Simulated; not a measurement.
# Re2Ga2Si2, PBE +U: a self-consistent calculation at fixed positions

Program: an electronic-structure code (development build), plane waves with its own PAW datasets. The cell is strained, with displaced atoms. It was generated, and needn't be a real material.

## Input

Lengths are in Å, energies in eV and positions fractional. Keys for the starting density, mixing and convergence are left out.

```yaml
crystal:
  lattice:
    - [3.257762, -0.013929, 0.0386]
    - [-0.013929, 3.273495, 0.008326]
    - [0.097327, 0.020993, 8.239787]
  atoms:
    - { symbol: Re, position: [0.725164, 0.783655, 0.731943], spin: 2.0 }
    - { symbol: Re, position: [0.244691, 0.243876, 0.26156], spin: 2.0 }
    - { symbol: Ga, position: [0.240523, 0.246641, 0.911028] }
    - { symbol: Ga, position: [0.771028, 0.73072, 0.088232] }
    - { symbol: Si, position: [0.74966, 0.743663, 0.416051] }
    - { symbol: Si, position: [0.249804, 0.227539, 0.594414] }
kpoints:
  mp_grid: { grid: [6, 6, 3], shift: [0.0, 0.5, 0.5] }
magnetization:
  spin_polarized: true
scf:
  occupations: { method: gaussian, width: 0.0563 }
  lower_state_search: "off"
hamiltonian:
  pseudopotentials: { kind: paw }
  xc: pbe
  hubbard: { projectors: atomic, sites: [{ species: Re, l: d, u_eff: 2.88 }] }
basis:
  ecutwfc: 420
```

## Result

- Free energy: -30570.0644 eV per cell, -5095.0107 eV per atom (its zero depends on the PAW datasets)
- Energy extrapolated to zero smearing: -30570.0644 eV per cell
- Valence electrons: 64
- k-points at the start of the run: 54
- Spin: collinear, with every site's spin moment under 0.01 μB

Electrons near each atom are the smooth valence density's integral over a sphere (radii in Å: Re 1.40, Ga 1.40, Si 1.40). The spheres may overlap, only waves up to 11 Å⁻¹ are summed, and the values aren't ionic charges.

| Atom | Electrons |
|---|---|
| Re 1 | 13.88 |
| Re 2 | 13.77 |
| Ga 3 | 12.31 |
| Ga 4 | 12.31 |
| Si 5 | 3.63 |
| Si 6 | 3.77 |

Long-wave Fourier components of the smooth valence density, as its integral over the cell times exp(-iG·r), in electrons:

| h k l | d, Å | Re | Im |
|---|---|---|---|
| 0 0 1 | 8.238 | 12.5 | 0.17 |
| 0 0 2 | 4.119 | -10.2 | -0.96 |
| 0 1 0 | 3.273 | 1.50 | -0.25 |
| 1 0 0 | 3.257 | 0.70 | -0.16 |
| 1 0 1 | 3.054 | -4.30 | -2.37 |
| 0 1 1 | 3.047 | -6.92 | 1.88 |
| 0 1 -1 | 3.037 | 4.67 | -2.68 |
| 1 0 -1 | 3.005 | 7.37 | 1.53 |
| 0 0 3 | 2.746 | 2.66 | 0.23 |
| 1 0 2 | 2.585 | 17.8 | 0.04 |
| 0 1 2 | 2.569 | 14.2 | 1.01 |
| 0 1 -2 | 2.556 | -18.2 | -0.30 |
| 1 0 -2 | 2.526 | -14.6 | 0.53 |
| 1 -1 0 | 2.319 | 27.2 | 0.39 |

This state isn't known to be the ground state.
